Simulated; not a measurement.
# C2Se4, Hartree-Fock: a self-consistent calculation at fixed positions

Program: an electronic-structure code (development build), plane waves with its own PAW datasets. The cell is a known structure type with other elements put in, at an estimated volume. It was generated, and needn't be a real material.

## Input

Lengths are in Å, energies in eV and positions fractional. Keys for the starting density, mixing and convergence are left out.

```yaml
crystal:
  lattice:
    - [3.117754, 2.795868, 0.0]
    - [3.117754, -2.795868, 0.0]
    - [0.0, 0.0, -8.62757]
  atoms:
    - { symbol: C, position: [0.0, 0.0, 0.0] }
    - { symbol: C, position: [0.5, 0.5, 0.5] }
    - { symbol: Se, position: [0.2237, 0.7763, 0.8732] }
    - { symbol: Se, position: [0.2763, 0.7237, 0.3732] }
    - { symbol: Se, position: [0.7763, 0.2237, 0.1268] }
    - { symbol: Se, position: [0.7237, 0.2763, 0.6268] }
kpoints:
  mp_grid: { grid: [3, 3, 1], shift: [0, 0, 0] }
magnetization:
  spin_polarized: false
scf:
  occupations: { method: fermi_dirac }
hamiltonian:
  pseudopotentials: { kind: paw }
  xc: hf
basis:
  ecutwfc: 420
```

## Result

The hybrid ran on the mesh above. Its free energy and density were then corrected to a 4×4×2 mesh, by adding the change that a PBE run showed between the two meshes.

- Free energy: -22204.3639 eV per cell, -3700.7273 eV per atom (its zero depends on the PAW datasets)
- Valence electrons: 72
- k-points at the start of the run: 4
- Spin: not polarised

Electrons near each atom are the smooth valence density's integral over a sphere (radii in Å: C 1.06, Se 1.40). The spheres may overlap, only waves up to 11 Å⁻¹ are summed, and the values aren't ionic charges.

| Atom | Electrons |
|---|---|
| C 1 | 4.12 |
| C 2 | 4.12 |
| Se 3 | 15.44 |
| Se 4 | 15.44 |
| Se 5 | 15.44 |
| Se 6 | 15.44 |

Long-wave Fourier components of the smooth valence density, as its integral over the cell times exp(-iG·r), in electrons:

| h k l | d, Å | Re | Im |
|---|---|---|---|
| 0 0 2 | 4.314 | 4.87 | 0.00 |
| 0 1 1 | 3.749 | 11.0 | 0.00 |
| 0 1 -1 | 3.749 | 11.0 | 0.00 |
| 1 0 1 | 3.749 | 11.0 | 0.00 |
| 1 0 -1 | 3.749 | 11.0 | 0.00 |
| 1 1 0 | 3.118 | 48.7 | 0.00 |
| 0 1 2 | 2.996 | -42.7 | 0.00 |
| 0 1 -2 | 2.996 | 42.7 | 0.00 |
| 1 0 2 | 2.996 | 42.7 | 0.00 |
| 1 0 -2 | 2.996 | -42.7 | 0.00 |
| 1 -1 0 | 2.796 | -35.2 | 0.00 |
| 1 -1 1 | 2.660 | 9.64 | 0.00 |
| 1 -1 -1 | 2.660 | -9.64 | 0.00 |
| 1 1 2 | 2.527 | 2.81 | 0.00 |

This state isn't known to be the ground state.
